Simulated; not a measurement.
# O3Ta3Pb3, BLYP: a self-consistent calculation at fixed positions

Program: an electronic-structure code (development build), plane waves with its own PAW datasets. The cell is a known structure type with other elements put in, at an estimated volume. It was generated, and needn't be a real material.

## Input

Lengths are in Å, energies in eV and positions fractional. Keys for the starting density, mixing and convergence are left out.

```yaml
crystal:
  lattice:
    - [8.929412, 0.0, 0.0]
    - [-4.464706, 7.733103, 0.0]
    - [0.0, 0.0, 4.934996]
  atoms:
    - { symbol: O, position: [0.0, 0.0, 0.5] }
    - { symbol: Ta, position: [0.0, 0.0, 0.0] }
    - { symbol: O, position: [0.3333, 0.6667, 0.5] }
    - { symbol: O, position: [0.6666, 0.3333, 0.5] }
    - { symbol: Ta, position: [0.3333, 0.6667, 0.0] }
    - { symbol: Ta, position: [0.6666, 0.3333, 0.0] }
    - { symbol: Pb, position: [0.5, 0.0, 0.0] }
    - { symbol: Pb, position: [0.5, 0.5, 0.0] }
    - { symbol: Pb, position: [0.0, 0.5, 0.0] }
kpoints:
  mp_grid: { grid: [3, 3, 4], shift: [0.0, 0.0, 0.0] }
magnetization:
  spin_polarized: false
scf:
  occupations: { method: fermi_dirac }
  lower_state_search: "off"
hamiltonian:
  pseudopotentials: { kind: paw }
  xc: blyp
basis:
  ecutwfc: 420
```

## Result

- Free energy: -67366.0679 eV per cell, -7485.1187 eV per atom (its zero depends on the PAW datasets)
- Energy extrapolated to zero smearing: -67365.8216 eV per cell
- Valence electrons: 99
- k-points at the start of the run: 12
- Spin: not polarised

Electrons near each atom are the smooth valence density's integral over a sphere (radii in Å: O 0.95, Ta 1.40, Pb 1.40). The spheres may overlap, only waves up to 11 Å⁻¹ are summed, and the values aren't ionic charges.

| Atom | Electrons |
|---|---|
| O 1 | 5.38 |
| Ta 2 | 10.44 |
| O 3 | 5.37 |
| O 4 | 5.37 |
| Ta 5 | 11.13 |
| Ta 6 | 11.13 |
| Pb 7 | 12.23 |
| Pb 8 | 12.24 |
| Pb 9 | 12.24 |

Long-wave Fourier components of the smooth valence density, as its integral over the cell times exp(-iG·r), in electrons:

| h k l | d, Å | Re | Im |
|---|---|---|---|
| 0 1 0 | 7.733 | -12.5 | 0.00 |
| 1 0 0 | 7.733 | -12.6 | -0.01 |
| 1 -1 0 | 7.733 | -12.6 | -0.01 |
| 0 0 1 | 4.935 | 44.8 | 0.00 |
| 1 1 0 | 4.465 | 33.1 | 0.01 |
| 1 -2 0 | 4.465 | 33.1 | 0.01 |
| 2 -1 0 | 4.465 | 33.1 | 0.02 |
| 0 1 1 | 4.160 | -10.1 | 0.00 |
| 0 1 -1 | 4.160 | -10.1 | 0.00 |
| 1 0 1 | 4.160 | -10.1 | 0.00 |
| 1 0 -1 | 4.160 | -10.1 | 0.00 |
| 1 -1 1 | 4.160 | -10.1 | 0.00 |
| 1 -1 -1 | 4.160 | -10.1 | 0.00 |
| 0 2 0 | 3.867 | 27.4 | 0.00 |

This state isn't known to be the ground state.
